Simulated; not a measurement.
# InAg2Ce, a composed functional: a self-consistent calculation at fixed positions

Program: an electronic-structure code (development build), plane waves with its own PAW datasets. The cell is a known structure type with other elements put in, then strained and with its atoms displaced. It was generated, and needn't be a real material.

## Input

Lengths are in Å, energies in eV and positions fractional. Keys for the starting density, mixing and convergence are left out.

```yaml
crystal:
  lattice:
    - [-0.013809, 3.41362, 3.418487]
    - [3.406677, -0.004824, 3.409503]
    - [3.416803, 3.414762, -0.014951]
  atoms:
    - { symbol: In, position: [0.985617, 0.010316, 0.014525] }
    - { symbol: Ag, position: [0.254164, 0.223308, 0.222115] }
    - { symbol: Ag, position: [0.760639, 0.784561, 0.774059] }
    - { symbol: Ce, position: [0.453212, 0.496506, 0.518258] }
kpoints:
  mp_grid: { grid: [3, 3, 3], shift: [0, 0, 0] }
magnetization:
  spin_polarized: false
scf:
  occupations: { method: fermi_dirac }
hamiltonian:
  pseudopotentials: { kind: paw }
  xc:
    exchange: pbe
    correlation: pbe
    exx: { coeff: 0.253, omega: 0.127 }
basis:
  ecutwfc: 420
```

## Result

The hybrid ran on the mesh above. Its free energy and density were then corrected to a 5×5×5 mesh, by adding the change that a PBE run showed between the two meshes.

- Free energy: -27368.2596 eV per cell, -6842.0649 eV per atom (its zero depends on the PAW datasets)
- Valence electrons: 63
- k-points at the start of the run: 14
- Spin: not polarised

Electrons near each atom are the smooth valence density's integral over a sphere (radii in Å: In 1.40, Ag 1.40, Ce 1.40). The spheres may overlap, only waves up to 11 Å⁻¹ are summed, and the values aren't ionic charges.

| Atom | Electrons |
|---|---|
| In 1 | 11.60 |
| Ag 2 | 18.32 |
| Ag 3 | 18.32 |
| Ce 4 | 9.38 |

Long-wave Fourier components of the smooth valence density, as its integral over the cell times exp(-iG·r), in electrons:

| h k l | d, Å | Re | Im |
|---|---|---|---|
| 0 0 1 | 3.958 | 7.55 | -0.03 |
| 1 0 0 | 3.956 | 3.57 | -1.12 |
| 0 1 0 | 3.942 | 8.38 | -0.89 |
| 1 1 1 | 3.935 | -8.01 | -1.28 |
| 1 1 0 | 3.421 | -13.3 | 3.86 |
| 0 1 1 | 3.419 | -12.1 | -1.50 |
| 1 0 1 | 3.417 | -13.3 | 1.91 |
| 1 0 -1 | 2.427 | 29.2 | 0.95 |
| 0 1 -1 | 2.420 | 29.6 | -0.25 |
| 1 -1 0 | 2.418 | 29.2 | 1.20 |
| 2 1 1 | 2.416 | 27.6 | -0.59 |
| 1 1 2 | 2.415 | 26.6 | -1.55 |
| 1 2 1 | 2.410 | 26.1 | -1.66 |
| 1 1 -1 | 2.067 | 4.35 | -0.19 |

This state isn't known to be the ground state.
